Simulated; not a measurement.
# ReRb2H6, r2SCAN: a self-consistent calculation at fixed positions

Program: an electronic-structure code (development build), plane waves with its own PAW datasets. The cell is a known structure type with other elements put in, at an estimated volume. It was generated, and needn't be a real material.

## Input

Lengths are in Å, energies in eV and positions fractional. Keys for the starting density, mixing and convergence are left out.

```yaml
crystal:
  lattice:
    - [3.43238, 5.945054, 0.0]
    - [-3.43238, 5.945054, 0.0]
    - [0.0, 0.0, 5.34116]
  atoms:
    - { symbol: Re, position: [0.0, 0.0, 0.0] }
    - { symbol: Rb, position: [0.6667, 0.6666, 0.703] }
    - { symbol: Rb, position: [0.3333, 0.3334, 0.297] }
    - { symbol: H, position: [0.3126, 0.8437, 0.2324] }
    - { symbol: H, position: [0.8437, 0.3126, 0.2324] }
    - { symbol: H, position: [0.8437, 0.8437, 0.2324] }
    - { symbol: H, position: [0.1563, 0.1563, 0.7676] }
    - { symbol: H, position: [0.1563, 0.6874, 0.7676] }
    - { symbol: H, position: [0.6874, 0.1563, 0.7676] }
kpoints:
  mp_grid: { grid: [3, 3, 4], shift: [0.0, 0.0, 0.5] }
magnetization:
  spin_polarized: false
scf:
  occupations: { method: fermi_dirac }
  lower_state_search: "off"
hamiltonian:
  pseudopotentials: { kind: paw }
  xc: r2scan
basis:
  ecutwfc: 500
```

## Result

- Free energy: -17525.4467 eV per cell, -1947.2719 eV per atom (its zero depends on the PAW datasets)
- Energy extrapolated to zero smearing: -17525.2598 eV per cell
- Valence electrons: 39
- k-points at the start of the run: 12
- Spin: not polarised

Electrons near each atom are the smooth valence density's integral over a sphere (radii in Å: Re 1.40, Rb 1.40, H 0.66). The spheres may overlap, only waves up to 11 Å⁻¹ are summed, and the values aren't ionic charges.

| Atom | Electrons |
|---|---|
| Re 1 | 12.73 |
| Rb 2 | 7.42 |
| Rb 3 | 7.42 |
| H 4 | 0.55 |
| H 5 | 0.55 |
| H 6 | 0.55 |
| H 7 | 0.55 |
| H 8 | 0.55 |
| H 9 | 0.55 |

Long-wave Fourier components of the smooth valence density, as its integral over the cell times exp(-iG·r), in electrons:

| h k l | d, Å | Re | Im |
|---|---|---|---|
| 0 1 0 | 5.945 | 7.00 | 0.00 |
| 1 1 0 | 5.945 | 7.01 | 0.00 |
| 1 0 0 | 5.945 | 7.01 | 0.00 |
| 0 0 1 | 5.341 | 8.88 | 0.00 |
| 0 1 1 | 3.973 | 3.98 | 0.00 |
| 0 1 -1 | 3.973 | 19.8 | 0.00 |
| 1 1 1 | 3.973 | 19.8 | 0.00 |
| 1 1 -1 | 3.973 | 3.97 | 0.00 |
| 1 0 1 | 3.973 | 3.97 | 0.00 |
| 1 0 -1 | 3.973 | 19.8 | 0.00 |
| 1 2 0 | 3.432 | 17.2 | 0.00 |
| 1 -1 0 | 3.432 | 17.2 | 0.00 |
| 2 1 0 | 3.432 | 17.2 | 0.00 |
| 0 2 0 | 2.973 | 1.56 | 0.00 |

This state isn't known to be the ground state.
